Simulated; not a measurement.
# Sr2MnO4, PBE: a self-consistent calculation at fixed positions

Program: an electronic-structure code (development build), plane waves with its own PAW datasets. The cell is strained, with displaced atoms. It was generated, and needn't be a real material.

## Input

Lengths are in Å, energies in eV and positions fractional. Keys for the starting density, mixing and convergence are left out.

```yaml
crystal:
  lattice:
    - [-0.009355, 3.738006, 0.00938]
    - [3.79282, -0.009355, -0.011091]
    - [1.910031, 1.84885, -6.292945]
  atoms:
    - { symbol: Sr, position: [0.364023, 0.39295, 0.274142] }
    - { symbol: Sr, position: [0.660002, 0.647431, 0.709023] }
    - { symbol: Mn, position: [0.980575, 0.974528, 0.003984] }
    - { symbol: O, position: [0.487709, 0.996664, 0.999973] }
    - { symbol: O, position: [0.986528, 0.513545, 0.999882] }
    - { symbol: O, position: [0.150385, 0.174337, 0.677793] }
    - { symbol: O, position: [0.835885, 0.813461, 0.31931] }
kpoints:
  mp_grid: { grid: [5, 5, 3], shift: [0.5, 0.0, 0.0] }
magnetization:
  spin_polarized: false
scf:
  occupations: { method: fermi_dirac }
  lower_state_search: "off"
hamiltonian:
  pseudopotentials: { kind: paw }
  xc: pbe
basis:
  ecutwfc: 420
```

## Result

- Free energy: -13262.9873 eV per cell, -1894.7125 eV per atom (its zero depends on the PAW datasets)
- Energy extrapolated to zero smearing: -13262.8924 eV per cell
- Valence electrons: 59
- k-points at the start of the run: 38
- Spin: not polarised

Electrons near each atom are the smooth valence density's integral over a sphere (radii in Å: Sr 1.40, Mn 1.40, O 0.95). The spheres may overlap, only waves up to 11 Å⁻¹ are summed, and the values aren't ionic charges.

| Atom | Electrons |
|---|---|
| Sr 1 | 8.19 |
| Sr 2 | 8.14 |
| Mn 3 | 15.94 |
| O 4 | 5.74 |
| O 5 | 5.75 |
| O 6 | 5.61 |
| O 7 | 5.64 |

Long-wave Fourier components of the smooth valence density, as its integral over the cell times exp(-iG·r), in electrons:

| h k l | d, Å | Re | Im |
|---|---|---|---|
| 0 0 1 | 6.292 | 16.6 | -0.54 |
| 0 1 1 | 3.637 | 11.3 | 2.86 |
| 0 1 0 | 3.626 | 7.53 | 3.50 |
| 1 0 0 | 3.588 | 9.92 | 2.16 |
| 1 0 1 | 3.578 | 8.86 | 1.58 |
| 0 0 2 | 3.146 | 4.73 | -1.60 |
| 0 1 2 | 2.821 | 9.34 | 0.90 |
| 0 1 -1 | 2.805 | 8.09 | 0.74 |
| 1 0 -1 | 2.798 | 8.79 | 0.19 |
| 1 0 2 | 2.784 | 8.52 | 0.44 |
| 1 -1 0 | 2.669 | 17.5 | -0.86 |
| 1 1 1 | 2.656 | 17.0 | 1.60 |
| 1 -1 -1 | 2.464 | -3.32 | -0.98 |
| 1 -1 1 | 2.450 | -3.55 | -1.57 |

This state isn't known to be the ground state.
